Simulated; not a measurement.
# Pt3In3Gd3, PBE: a self-consistent calculation at fixed positions

Program: an electronic-structure code (development build), plane waves with its own PAW datasets. The cell is strained, with displaced atoms. It was generated, and needn't be a real material.

## Input

Lengths are in Å, energies in eV and positions fractional. Keys for the starting density, mixing and convergence are left out.

```yaml
crystal:
  lattice:
    - [3.820834, 6.71084, -0.036701]
    - [-3.883569, 6.747061, 0.037497]
    - [-0.038378, 0.000238, 3.887276]
  atoms:
    - { symbol: Pt, position: [0.997881, 0.019461, 0.501687] }
    - { symbol: In, position: [0.238489, 0.771957, 0.998566] }
    - { symbol: In, position: [0.763789, 0.978599, 0.031768] }
    - { symbol: In, position: [0.003385, 0.257204, 0.0023] }
    - { symbol: Gd, position: [0.580368, 0.427081, 0.473082] }
    - { symbol: Gd, position: [0.407527, 0.010348, 0.514676] }
    - { symbol: Gd, position: [0.990726, 0.57803, 0.504682] }
    - { symbol: Pt, position: [0.333575, 0.334559, 0.988882] }
    - { symbol: Pt, position: [0.668215, 0.668914, 0.969592] }
kpoints:
  mp_grid: { grid: [3, 3, 5], shift: [0.5, 0.5, 0.0] }
magnetization:
  spin_polarized: true
scf:
  occupations: { method: fermi_dirac }
hamiltonian:
  pseudopotentials: { kind: paw }
  xc: pbe
basis:
  ecutwfc: 420
```

## Result

- Free energy: -82367.7183 eV per cell, -9151.9687 eV per atom (its zero depends on the PAW datasets)
- Energy extrapolated to zero smearing: -82367.6018 eV per cell
- Valence electrons: 147
- k-points at the start of the run: 23
- Spin: collinear
- Total spin moment of the cell: about -7.2 μB

Electrons near each atom are the smooth valence density's integral over a sphere (radii in Å: Pt 1.40, In 1.40, Gd 1.40). The spheres may overlap, only waves up to 11 Å⁻¹ are summed, and the values aren't ionic charges. The spin moments are the program's own, from other spheres that don't overlap.

| Atom | Electrons | Spin moment, μB |
|---|---|---|
| Pt 1 | 17.11 | -0.01 |
| In 2 | 11.59 | 0.00 |
| In 3 | 11.57 | 0.00 |
| In 4 | 11.66 | -0.01 |
| Gd 5 | 15.70 | -6.95 |
| Gd 6 | 15.73 | -6.94 |
| Gd 7 | 15.75 | 6.91 |
| Pt 8 | 16.97 | 0.00 |
| Pt 9 | 17.02 | 0.00 |

Long-wave Fourier components of the smooth valence density, as its integral over the cell times exp(-iG·r), in electrons:

| h k l | d, Å | Re | Im |
|---|---|---|---|
| 1 1 0 | 6.729 | -2.46 | -4.15 |
| 0 1 0 | 6.713 | 0.06 | -0.94 |
| 1 0 0 | 6.659 | 2.16 | -0.06 |
| 1 2 0 | 3.892 | 15.2 | -5.24 |
| 0 0 1 | 3.887 | 2.93 | 1.15 |
| 2 1 0 | 3.861 | 13.0 | 2.50 |
| 1 -1 0 | 3.852 | 18.7 | -6.26 |
| 0 1 1 | 3.389 | -8.39 | 2.24 |
| 1 0 -1 | 3.382 | -8.27 | 0.06 |
| 1 1 -1 | 3.366 | -10.8 | 6.82 |
| 1 1 1 | 3.366 | -4.62 | -2.12 |
| 2 2 0 | 3.364 | 16.4 | -2.95 |
| 0 2 0 | 3.356 | 15.8 | 0.64 |
| 0 1 -1 | 3.339 | -3.98 | 3.34 |

This state isn't known to be the ground state.
